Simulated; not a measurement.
# I3RbGe, r2SCAN: a self-consistent calculation at fixed positions

Program: an electronic-structure code (development build), plane waves with its own PAW datasets. The cell is a crystal's, with a point defect. It was generated, and needn't be a real material.

## Input

Lengths are in Å, energies in eV and positions fractional. Keys for the starting density, mixing and convergence are left out.

```yaml
crystal:
  lattice:
    - [6.066629, 0.001263, 0.021009]
    - [0.001263, 5.987791, 0.009605]
    - [0.021009, 0.009605, 6.097454]
  atoms:
    - { symbol: I, position: [0.994416, 0.051013, 0.9109] }
    - { symbol: Rb, position: [0.452027, 0.54428, 0.464283] }
    - { symbol: I, position: [0.5257, 0.007692, 0.986465] }
    - { symbol: Ge, position: [0.060933, 0.485455, 0.998916] }
    - { symbol: I, position: [0.038475, 0.049436, 0.483829] }
kpoints:
  mp_grid: { grid: [3, 3, 3], shift: [0.5, 0.5, 0.0] }
magnetization:
  spin_polarized: false
scf:
  occupations: { method: cold, width: 0.2318 }
  lower_state_search: "off"
hamiltonian:
  pseudopotentials: { kind: paw }
  xc: r2scan
basis:
  ecutwfc: 500
```

## Result

- Free energy: -30163.4318 eV per cell, -6032.6864 eV per atom (its zero depends on the PAW datasets)
- Energy extrapolated to zero smearing: -30163.4235 eV per cell
- Valence electrons: 74
- k-points at the start of the run: 14
- Spin: not polarised

Electrons near each atom are the smooth valence density's integral over a sphere (radii in Å: I 1.40, Rb 1.40, Ge 1.40). The spheres may overlap, only waves up to 11 Å⁻¹ are summed, and the values aren't ionic charges.

| Atom | Electrons |
|---|---|
| I 1 | 15.12 |
| Rb 2 | 7.42 |
| I 3 | 15.09 |
| Ge 4 | 12.53 |
| I 5 | 15.14 |

Long-wave Fourier components of the smooth valence density, as the integral over the cell of the density times exp(-iG·r), in electrons:

| h k l | d, Å | Re | Im |
|---|---|---|---|
| 0 0 1 | 6.097 | 18.1 | 5.98 |
| 1 0 0 | 6.066 | 19.2 | -7.45 |
| 0 1 0 | 5.988 | 23.3 | -9.02 |
| 1 0 1 | 4.316 | 0.49 | 8.70 |
| 1 0 -1 | 4.286 | 2.59 | -2.68 |
| 0 1 1 | 4.279 | 7.12 | 4.71 |
| 0 1 -1 | 4.265 | 2.81 | -10.1 |
| 1 1 0 | 4.262 | 5.40 | -4.27 |
| 1 -1 0 | 4.261 | 6.68 | 15.2 |
| 1 1 1 | 3.505 | -25.5 | 11.1 |
| 1 -1 1 | 3.497 | -28.4 | 8.47 |
| 1 -1 -1 | 3.488 | -25.3 | 3.43 |
| 1 1 -1 | 3.482 | -27.2 | 5.79 |
| 0 0 2 | 3.049 | 38.1 | 15.0 |

This state isn't known to be the ground state.
